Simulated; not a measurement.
# Hf8, r2SCAN: a self-consistent calculation at fixed positions

Program: an electronic-structure code (development build), plane waves with its own PAW datasets. The cell is strained, with displaced atoms. It was generated, and needn't be a real material.

## Input

Lengths are in Å, energies in eV and positions fractional. Keys for the starting density, mixing and convergence are left out.

```yaml
crystal:
  lattice:
    - [1.595318, 2.770636, -5.035178]
    - [-3.211837, 5.518084, -0.019392]
    - [1.611639, 2.74463, 5.026101]
  atoms:
    - { symbol: Hf, position: [0.020635, 0.181788, 0.311328] }
    - { symbol: Hf, position: [0.03491, 0.672012, 0.286905] }
    - { symbol: Hf, position: [0.526702, 0.170876, 0.795526] }
    - { symbol: Hf, position: [0.544884, 0.660349, 0.822055] }
    - { symbol: Hf, position: [0.457852, 0.329795, 0.198107] }
    - { symbol: Hf, position: [0.46792, 0.84108, 0.225079] }
    - { symbol: Hf, position: [0.955806, 0.357191, 0.685057] }
    - { symbol: Hf, position: [0.95687, 0.844466, 0.685481] }
kpoints:
  mp_grid: { grid: [4, 3, 4], shift: [0.5, 0.0, 0.0] }
magnetization:
  spin_polarized: false
scf:
  occupations: { method: fermi_dirac }
  lower_state_search: "off"
hamiltonian:
  pseudopotentials: { kind: paw }
  xc: r2scan
basis:
  ecutwfc: 500
```

## Result

- Free energy: -125863.9798 eV per cell, -15732.9975 eV per atom (its zero depends on the PAW datasets)
- Energy extrapolated to zero smearing: -125863.8680 eV per cell
- Valence electrons: 208
- k-points at the start of the run: 24
- Spin: not polarised

Electrons near each atom are the smooth valence density's integral over a sphere (radii in Å: Hf 1.40). The spheres may overlap, only waves up to 11 Å⁻¹ are summed, and the values aren't ionic charges.

| Atom | Electrons |
|---|---|
| Hf 1 | 24.06 |
| Hf 2 | 24.00 |
| Hf 3 | 23.98 |
| Hf 4 | 23.99 |
| Hf 5 | 24.04 |
| Hf 6 | 23.98 |
| Hf 7 | 24.02 |
| Hf 8 | 24.02 |

Long-wave Fourier components of the smooth valence density, as its integral over the cell times exp(-iG·r), in electrons:

| h k l | d, Å | Re | Im |
|---|---|---|---|
| 0 1 0 | 5.550 | -2.63 | -1.14 |
| 1 0 -1 | 5.031 | -18.6 | -0.75 |
| 0 0 1 | 4.857 | -4.42 | -3.06 |
| 1 0 0 | 4.857 | 0.05 | 3.93 |
| 1 1 0 | 4.848 | -4.75 | 1.29 |
| 0 1 1 | 4.827 | -2.96 | 0.14 |
| 1 1 -1 | 3.737 | 0.86 | 2.85 |
| 1 -1 -1 | 3.717 | -1.04 | -7.51 |
| 1 1 1 | 3.190 | 0.24 | 2.57 |
| 0 1 -1 | 3.061 | -4.21 | 3.18 |
| 1 -1 0 | 3.055 | -0.79 | -1.90 |
| 1 2 0 | 3.048 | 1.88 | 5.51 |
| 0 2 1 | 3.037 | 1.56 | 2.01 |
| 2 1 -1 | 2.872 | -1.14 | 5.71 |

This state isn't known to be the ground state.
